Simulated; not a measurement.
# Se6F2Be4Si2, r2SCAN: a self-consistent calculation at fixed positions

Program: an electronic-structure code (development build), plane waves with its own PAW datasets. The cell is a known structure type with other elements put in, at an estimated volume. It was generated, and needn't be a real material.

## Input

Lengths are in Å, energies in eV and positions fractional. Keys for the starting density, mixing and convergence are left out.

```yaml
crystal:
  lattice:
    - [4.941235, 2.853408, 0.0]
    - [4.941235, -2.853408, 0.0]
    - [3.284665, 0.0, -10.69027]
  atoms:
    - { symbol: Se, position: [0.0608, 0.9392, 0.25] }
    - { symbol: Se, position: [0.9392, 0.0608, 0.75] }
    - { symbol: F, position: [0.5, 0.0, 0.0] }
    - { symbol: F, position: [0.0, 0.5, 0.5] }
    - { symbol: Be, position: [0.4378, 0.9356, 0.1814] }
    - { symbol: Be, position: [0.0644, 0.5622, 0.3186] }
    - { symbol: Be, position: [0.5622, 0.0644, 0.8186] }
    - { symbol: Be, position: [0.9356, 0.4378, 0.6814] }
    - { symbol: Si, position: [0.7503, 0.2497, 0.25] }
    - { symbol: Si, position: [0.2497, 0.7503, 0.75] }
    - { symbol: Se, position: [0.5602, 0.7486, 0.7522] }
    - { symbol: Se, position: [0.2514, 0.4398, 0.7478] }
    - { symbol: Se, position: [0.4398, 0.2514, 0.2478] }
    - { symbol: Se, position: [0.7486, 0.5602, 0.2522] }
kpoints:
  mp_grid: { grid: [4, 4, 2], shift: [0.5, 0.5, 0.0] }
magnetization:
  spin_polarized: false
scf:
  occupations: { method: fermi_dirac, width: 0.0936 }
  lower_state_search: "off"
hamiltonian:
  pseudopotentials: { kind: paw }
  xc: r2scan
basis:
  ecutwfc: 500
```

## Result

- Free energy: -36124.5975 eV per cell, -2580.3284 eV per atom (its zero depends on the PAW datasets)
- Energy extrapolated to zero smearing: -36124.5324 eV per cell
- Valence electrons: 126
- k-points at the start of the run: 12
- Spin: not polarised

Electrons near each atom are the smooth valence density's integral over a sphere (radii in Å: Se 1.40, F 0.96, Be 1.31, Si 1.40). The spheres may overlap, only waves up to 11 Å⁻¹ are summed, and the values aren't ionic charges.

| Atom | Electrons |
|---|---|
| Se 1 | 15.86 |
| Se 2 | 15.86 |
| F 3 | 6.69 |
| F 4 | 6.69 |
| Be 5 | 2.35 |
| Be 6 | 2.35 |
| Be 7 | 2.35 |
| Be 8 | 2.35 |
| Si 9 | 7.35 |
| Si 10 | 7.35 |
| Se 11 | 15.84 |
| Se 12 | 15.84 |
| Se 13 | 15.84 |
| Se 14 | 15.84 |

Long-wave Fourier components of the smooth valence density, as its integral over the cell times exp(-iG·r), in electrons:

| h k l | d, Å | Re | Im |
|---|---|---|---|
| 0 0 2 | 5.345 | -78.9 | 0.00 |
| 0 1 0 | 4.885 | -0.29 | 0.00 |
| 1 0 0 | 4.885 | -0.29 | 0.00 |
| 1 1 0 | 4.723 | -3.65 | 0.00 |
| 0 1 1 | 4.722 | 4.70 | 0.00 |
| 1 0 1 | 4.722 | -4.70 | 0.00 |
| 0 1 -1 | 4.208 | 23.8 | 0.00 |
| 1 0 -1 | 4.208 | -23.8 | 0.00 |
| 1 1 2 | 4.205 | -22.8 | 0.00 |
| 0 1 2 | 3.914 | -0.68 | 0.00 |
| 1 0 2 | 3.914 | -0.68 | 0.00 |
| 0 1 -2 | 3.361 | 1.09 | 0.00 |
| 1 0 -2 | 3.361 | 1.09 | 0.00 |
| 1 1 -2 | 3.115 | -19.1 | 0.00 |

This state isn't known to be the ground state.
